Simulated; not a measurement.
# Na4O8CoRuGe2, PBEsol: a self-consistent calculation at fixed positions

Program: an electronic-structure code (development build), plane waves with its own PAW datasets. The cell is a crystal's, with a point defect. It was generated, and needn't be a real material.

## Input

Lengths are in Å, energies in eV and positions fractional. Keys for the starting density, mixing and convergence are left out.

```yaml
crystal:
  lattice:
    - [5.317103, 0.090541, -0.062617]
    - [0.120963, 7.134673, 0.057479]
    - [-0.065886, 0.044882, 5.689392]
  atoms:
    - { symbol: Na, position: [0.492624, 0.261658, 0.315993] }
    - { symbol: Na, position: [0.955488, 0.754696, 0.672965] }
    - { symbol: O, position: [0.992118, 0.219203, 0.353109] }
    - { symbol: O, position: [0.4174, 0.709963, 0.631096] }
    - { symbol: O, position: [0.41842, 0.55116, 0.184722] }
    - { symbol: O, position: [0.936105, 0.034235, 0.855612] }
    - { symbol: O, position: [0.363985, 0.941444, 0.207664] }
    - { symbol: O, position: [0.884325, 0.454115, 0.82351] }
    - { symbol: Na, position: [0.998312, 0.480317, 0.1725] }
    - { symbol: Na, position: [0.519886, 0.002013, 0.835741] }
    - { symbol: Co, position: [0.017895, 0.97692, 0.1624] }
    - { symbol: Ru, position: [0.485057, 0.497547, 0.789627] }
    - { symbol: O, position: [0.816403, 0.813185, 0.30909] }
    - { symbol: O, position: [0.307123, 0.302936, 0.744504] }
    - { symbol: Ge, position: [0.95911, 0.258877, 0.72886] }
    - { symbol: Ge, position: [0.552271, 0.70957, 0.290506] }
kpoints:
  mp_grid: { grid: [4, 3, 3], shift: [0.5, 0.5, 0.0] }
magnetization:
  spin_polarized: false
scf:
  occupations: { method: fermi_dirac }
  lower_state_search: "off"
hamiltonian:
  pseudopotentials: { kind: paw }
  xc: pbesol
basis:
  ecutwfc: 420
```

## Result

- Free energy: -29799.1074 eV per cell, -1862.4442 eV per atom (its zero depends on the PAW datasets)
- Energy extrapolated to zero smearing: -29798.8744 eV per cell
- Valence electrons: 145
- k-points at the start of the run: 18
- Spin: not polarised

Electrons near each atom are the smooth valence density's integral over a sphere (radii in Å: Na 1.40, O 0.95, Co 1.39, Ru 1.40, Ge 1.40). The spheres may overlap, only waves up to 11 Å⁻¹ are summed, and the values aren't ionic charges.

| Atom | Electrons |
|---|---|
| Na 1 | 8.34 |
| Na 2 | 8.45 |
| O 3 | 5.52 |
| O 4 | 5.72 |
| O 5 | 5.99 |
| O 6 | 5.75 |
| O 7 | 5.63 |
| O 8 | 5.94 |
| Na 9 | 8.64 |
| Na 10 | 8.41 |
| Co 11 | 17.44 |
| Ru 12 | 16.08 |
| O 13 | 5.88 |
| O 14 | 5.83 |
| Ge 15 | 15.03 |
| Ge 16 | 15.84 |

Long-wave Fourier components of the smooth valence density, as its integral over the cell times exp(-iG·r), in electrons:

| h k l | d, Å | Re | Im |
|---|---|---|---|
| 0 1 0 | 7.131 | -2.77 | 1.31 |
| 0 0 1 | 5.688 | 7.73 | -1.39 |
| 1 0 0 | 5.314 | 3.68 | 3.12 |
| 0 1 1 | 4.483 | 22.3 | -17.6 |
| 0 1 -1 | 4.411 | -11.0 | 11.1 |
| 1 1 0 | 4.332 | 14.6 | -14.8 |
| 1 -1 0 | 4.193 | 25.0 | 16.5 |
| 1 0 -1 | 3.930 | 8.17 | -2.91 |
| 1 0 1 | 3.838 | 4.14 | -1.10 |
| 0 2 0 | 3.565 | 4.61 | 6.73 |
| 1 1 -1 | 3.462 | 8.54 | 0.26 |
| 1 1 1 | 3.431 | 1.40 | 0.06 |
| 1 -1 -1 | 3.422 | 3.40 | 6.19 |
| 1 -1 1 | 3.330 | -5.00 | -11.2 |

This state isn't known to be the ground state.
